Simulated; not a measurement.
# Si3Li4N6Ge2, r2SCAN: a self-consistent calculation at fixed positions

Program: an electronic-structure code (development build), plane waves with its own PAW datasets. The cell is a slab in vacuum. It was generated, and needn't be a real material.

## Input

Lengths are in Å, energies in eV and positions fractional. Keys for the starting density, mixing and convergence are left out.

```yaml
crystal:
  lattice:
    - [6.010236, 0.0, 0.0]
    - [0.083904, 5.614047, 0.0]
    - [0.0, 0.0, 17.856497]
  atoms:
    - { symbol: Si, position: [0.006663, 0.861349, 0.072537] }
    - { symbol: Li, position: [0.881837, 0.318557, 0.115883] }
    - { symbol: Li, position: [0.170116, 0.503057, 0.197332] }
    - { symbol: Li, position: [0.084984, 0.441565, 0.014871] }
    - { symbol: Li, position: [0.935718, 0.829454, 0.21812] }
    - { symbol: Si, position: [0.513718, 0.177257, 0.007942] }
    - { symbol: Si, position: [0.51049, 0.646724, 0.123301] }
    - { symbol: "N", position: [0.749958, 0.494489, 0.036415] }
    - { symbol: "N", position: [0.259126, 0.816379, 0.194983] }
    - { symbol: "N", position: [0.219247, 0.274907, 0.099573] }
    - { symbol: "N", position: [0.85248, 0.509832, 0.217209] }
    - { symbol: "N", position: [0.630087, 0.006454, 0.143762] }
    - { symbol: "N", position: [0.424361, 0.239149, 0.260553] }
    - { symbol: Ge, position: [0.709089, 0.209071, 0.241976] }
    - { symbol: Ge, position: [0.3811, 0.107765, 0.176634] }
kpoints:
  mp_grid: { grid: [3, 3, 1], shift: [0.0, 0.5, 0.0] }
magnetization:
  spin_polarized: false
scf:
  occupations: { method: fermi_dirac }
  lower_state_search: "off"
hamiltonian:
  pseudopotentials: { kind: paw }
  xc: r2scan
basis:
  ecutwfc: 500
```

## Result

- Free energy: -13641.1824 eV per cell, -909.4122 eV per atom (its zero depends on the PAW datasets)
- Energy extrapolated to zero smearing: -13641.0817 eV per cell
- Valence electrons: 82
- k-points at the start of the run: 5
- Spin: not polarised

Electrons near each atom are the smooth valence density's integral over a sphere (radii in Å: Si 1.40, Li 1.40, N 1.02, Ge 1.40). The spheres may overlap, only waves up to 11 Å⁻¹ are summed, and the values aren't ionic charges.

| Atom | Electrons |
|---|---|
| Si 1 | 2.63 |
| Li 2 | 3.63 |
| Li 3 | 3.72 |
| Li 4 | 3.03 |
| Li 5 | 3.41 |
| Si 6 | 2.61 |
| Si 7 | 2.87 |
| N 8 | 4.55 |
| N 9 | 4.81 |
| N 10 | 4.73 |
| N 11 | 4.68 |
| N 12 | 4.99 |
| N 13 | 5.11 |
| Ge 14 | 13.70 |
| Ge 15 | 15.18 |

Long-wave Fourier components of the smooth valence density, as its integral over the cell times exp(-iG·r), in electrons:

| h k l | d, Å | Re | Im |
|---|---|---|---|
| 0 0 1 | 17.857 | 37.7 | -61.1 |
| 0 0 2 | 8.928 | -25.6 | -40.0 |
| 1 0 0 | 6.010 | -11.4 | 3.57 |
| 0 0 3 | 5.952 | -22.8 | 11.5 |
| 1 0 1 | 5.696 | 0.02 | 9.77 |
| 1 0 -1 | 5.696 | -4.90 | -11.6 |
| 0 1 0 | 5.614 | 5.93 | -23.5 |
| 0 1 1 | 5.356 | -19.1 | -15.7 |
| 0 1 -1 | 5.356 | 18.6 | 1.48 |
| 1 0 2 | 4.985 | 4.35 | 2.31 |
| 1 0 -2 | 4.985 | 14.0 | -7.11 |
| 0 1 2 | 4.753 | -17.3 | 5.43 |
| 0 1 -2 | 4.753 | -4.05 | 17.3 |
| 0 0 4 | 4.464 | 12.9 | 15.3 |

This state isn't known to be the ground state.
